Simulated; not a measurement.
# V2Cl2O2, a composed functional: a self-consistent calculation at fixed positions

Program: an electronic-structure code (development build), plane waves with its own PAW datasets. The cell is strained, with displaced atoms. It was generated, and needn't be a real material.

## Input

Lengths are in Å, energies in eV and positions fractional. Keys for the starting density, mixing and convergence are left out.

```yaml
crystal:
  lattice:
    - [3.811872, -0.024446, -0.030785]
    - [-0.021342, 3.365765, -0.004025]
    - [-0.064421, -0.009648, 7.887096]
  atoms:
    - { symbol: V, position: [0.012468, 0.510047, 0.13018] }
    - { symbol: V, position: [0.488775, 0.031909, 0.889609] }
    - { symbol: Cl, position: [0.025454, 0.05487, 0.356942] }
    - { symbol: Cl, position: [0.523306, 0.570331, 0.671608] }
    - { symbol: O, position: [0.968179, 0.006519, 0.975851] }
    - { symbol: O, position: [0.533653, 0.489725, 0.055567] }
kpoints:
  mp_grid: { grid: [3, 3, 1], shift: [0, 0, 0] }
magnetization:
  spin_polarized: false
scf:
  occupations: { method: fermi_dirac }
hamiltonian:
  pseudopotentials: { kind: paw }
  xc:
    exchange: hjs_pbesol
    correlation: pbesol
    exx: { coeff: 0.183, omega: 0.231 }
basis:
  ecutwfc: 420
```

## Result

The hybrid ran on the mesh above. Its free energy and density were then corrected to a 5×5×3 mesh, by adding the change that a PBEsol run showed between the two meshes.

- Free energy: -9038.7795 eV per cell, -1506.4632 eV per atom (its zero depends on the PAW datasets)
- Valence electrons: 52
- k-points at the start of the run: 5
- Spin: not polarised

Electrons near each atom are the smooth valence density's integral over a sphere (radii in Å: V 1.40, Cl 1.28, O 0.95). The spheres may overlap, only waves up to 11 Å⁻¹ are summed, and the values aren't ionic charges.

| Atom | Electrons |
|---|---|
| V 1 | 12.42 |
| V 2 | 12.36 |
| Cl 3 | 6.22 |
| Cl 4 | 6.24 |
| O 5 | 5.73 |
| O 6 | 5.74 |

Long-wave Fourier components of the smooth valence density, as its integral over the cell times exp(-iG·r), in electrons:

| h k l | d, Å | Re | Im |
|---|---|---|---|
| 0 0 1 | 7.886 | 21.4 | -1.56 |
| 0 0 2 | 3.943 | 6.24 | -1.19 |
| 1 0 0 | 3.811 | -0.02 | 0.62 |
| 1 0 -1 | 3.454 | -0.18 | 17.8 |
| 1 0 1 | 3.410 | -2.08 | -15.6 |
| 0 1 0 | 3.366 | -0.01 | -1.35 |
| 0 1 -1 | 3.098 | 1.25 | -9.24 |
| 0 1 1 | 3.093 | -0.77 | 6.53 |
| 1 0 -2 | 2.763 | -1.19 | 7.17 |
| 1 0 2 | 2.718 | 0.91 | -4.86 |
| 0 0 3 | 2.629 | 1.78 | -1.45 |
| 0 1 -2 | 2.563 | -0.31 | -23.4 |
| 0 1 2 | 2.557 | 6.84 | 21.2 |
| 1 -1 0 | 2.539 | -1.52 | -0.67 |

A later search on this cell and these settings reached a state 117 meV per atom lower, so the state above isn't the ground state.
